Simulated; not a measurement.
# S4Rb4Mn2, a composed functional: a self-consistent calculation at fixed positions

Program: an electronic-structure code (development build), plane waves with its own PAW datasets. The cell is strained, with displaced atoms. It was generated, and needn't be a real material.

## Input

Lengths are in Å, energies in eV and positions fractional. Keys for the starting density, mixing and convergence are left out.

```yaml
crystal:
  lattice:
    - [0.11829, -0.076223, 6.292881]
    - [6.868181, -0.132884, 0.133773]
    - [3.252309, 6.484862, -3.159107]
  atoms:
    - { symbol: S, position: [0.888606, 0.315895, 0.792464] }
    - { symbol: S, position: [0.089832, 0.702884, 0.205087] }
    - { symbol: S, position: [0.606687, 0.093207, 0.213144] }
    - { symbol: S, position: [0.406512, 0.919444, 0.79516] }
    - { symbol: Rb, position: [0.160156, 0.220555, 0.285923] }
    - { symbol: Rb, position: [0.821058, 0.817811, 0.707654] }
    - { symbol: Rb, position: [0.335743, 0.495759, 0.67626] }
    - { symbol: Rb, position: [0.633157, 0.498735, 0.303779] }
    - { symbol: Mn, position: [0.261476, 0.984795, 0.011104] }
    - { symbol: Mn, position: [0.757121, 0.010462, 0.013438] }
kpoints:
  mp_grid: { grid: [3, 3, 3], shift: [0.0, 0.5, 0.0] }
magnetization:
  spin_polarized: false
scf:
  occupations: { method: gaussian, width: 0.019 }
  lower_state_search: "off"
hamiltonian:
  pseudopotentials: { kind: paw }
  xc: { exchange: pbe, correlation: vwn5 }
total_charge: -1
basis:
  ecutwfc: 420
```

## Result

- Free energy: -24766.2010 eV per cell, -2476.6201 eV per atom (its zero depends on the PAW datasets)
- Energy extrapolated to zero smearing: -24766.1984 eV per cell
- Valence electrons: 91
- k-points at the start of the run: 14
- Spin: not polarised

Electrons near each atom are the smooth valence density's integral over a sphere (radii in Å: S 1.32, Rb 1.40, Mn 1.40). The spheres may overlap, only waves up to 11 Å⁻¹ are summed, and the values aren't ionic charges.

| Atom | Electrons |
|---|---|
| S 1 | 5.35 |
| S 2 | 5.42 |
| S 3 | 5.42 |
| S 4 | 5.40 |
| Rb 5 | 7.53 |
| Rb 6 | 7.53 |
| Rb 7 | 7.52 |
| Rb 8 | 7.52 |
| Mn 9 | 14.29 |
| Mn 10 | 14.39 |

Long-wave Fourier components of the smooth valence density, as its integral over the cell times exp(-iG·r), in electrons:

| h k l | d, Å | Re | Im |
|---|---|---|---|
| 0 0 1 | 6.508 | 23.7 | -2.56 |
| 0 1 0 | 6.165 | 22.3 | -0.49 |
| 0 1 1 | 5.978 | 23.8 | -0.05 |
| 1 0 -1 | 5.714 | 2.66 | 0.70 |
| 1 0 0 | 5.611 | -1.84 | 0.51 |
| 1 1 0 | 4.725 | -0.60 | 1.58 |
| 1 -1 -1 | 4.551 | -1.95 | -0.50 |
| 1 1 -1 | 3.905 | 2.25 | -0.03 |
| 1 1 1 | 3.747 | -0.78 | -2.34 |
| 1 -1 0 | 3.744 | 0.78 | 1.76 |
| 0 1 -1 | 3.731 | 33.9 | 1.15 |
| 1 -1 -2 | 3.716 | -7.56 | 0.26 |
| 1 0 -2 | 3.611 | 1.16 | -0.62 |
| 0 1 2 | 3.607 | 29.9 | -1.91 |

This state isn't known to be the ground state.
